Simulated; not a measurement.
# Sc3OsC4, PBE: a self-consistent calculation at fixed positions

Program: an electronic-structure code (development build), plane waves with its own PAW datasets. The cell is strained, with displaced atoms. It was generated, and needn't be a real material.

## Input

Lengths are in Å, energies in eV and positions fractional. Keys for the starting density, mixing and convergence are left out.

```yaml
crystal:
  lattice:
    - [0.036175, 4.421354, -0.022947]
    - [3.270781, 0.026869, -0.016175]
    - [1.683516, 2.255762, -5.925228]
  atoms:
    - { symbol: Sc, position: [0.512555, 0.028438, 0.998941] }
    - { symbol: Sc, position: [0.186042, 0.189816, 0.605704] }
    - { symbol: Sc, position: [0.79175, 0.802794, 0.393177] }
    - { symbol: Os, position: [0.990601, 0.524716, 0.019442] }
    - { symbol: C, position: [0.520809, 0.337527, 0.272866] }
    - { symbol: C, position: [0.189105, 0.377673, 0.255215] }
    - { symbol: C, position: [0.449061, 0.620129, 0.772204] }
    - { symbol: C, position: [0.783337, 0.646931, 0.74341] }
kpoints:
  mp_grid: { grid: [4, 6, 3], shift: [0.0, 0.0, 0.0] }
magnetization:
  spin_polarized: false
scf:
  occupations: { method: fermi_dirac }
  lower_state_search: "off"
hamiltonian:
  pseudopotentials: { kind: paw }
  xc: pbe
basis:
  ecutwfc: 420
```

## Result

- Free energy: -18798.1098 eV per cell, -2349.7637 eV per atom (its zero depends on the PAW datasets)
- Energy extrapolated to zero smearing: -18798.0728 eV per cell
- Valence electrons: 65
- k-points at the start of the run: 38
- Spin: not polarised

Electrons near each atom are the smooth valence density's integral over a sphere (radii in Å: Sc 1.40, Os 1.40, C 1.06). The spheres may overlap, only waves up to 11 Å⁻¹ are summed, and the values aren't ionic charges.

| Atom | Electrons |
|---|---|
| Sc 1 | 10.32 |
| Sc 2 | 10.14 |
| Sc 3 | 10.19 |
| Os 4 | 15.45 |
| C 5 | 4.20 |
| C 6 | 4.24 |
| C 7 | 4.29 |
| C 8 | 4.25 |

Long-wave Fourier components of the smooth valence density, as its integral over the cell times exp(-iG·r), in electrons:

| h k l | d, Å | Re | Im |
|---|---|---|---|
| 0 0 1 | 5.905 | 7.97 | -1.66 |
| 1 0 1 | 4.154 | 4.56 | -0.36 |
| 1 0 0 | 4.126 | 4.86 | 1.31 |
| 0 1 1 | 3.160 | -6.00 | 1.87 |
| 0 1 0 | 3.144 | -4.58 | 0.23 |
| 1 0 2 | 2.955 | -4.71 | -3.08 |
| 0 0 2 | 2.953 | 8.87 | -0.76 |
| 1 0 -1 | 2.925 | -4.74 | 1.55 |
| 1 1 1 | 2.650 | 2.60 | 4.52 |
| 1 -1 0 | 2.609 | 2.00 | -1.40 |
| 0 1 2 | 2.528 | -5.15 | 1.12 |
| 0 1 -1 | 2.503 | -5.31 | -0.38 |
| 1 1 2 | 2.431 | -19.7 | 3.01 |
| 1 1 0 | 2.405 | -20.4 | 1.88 |

This state isn't known to be the ground state.
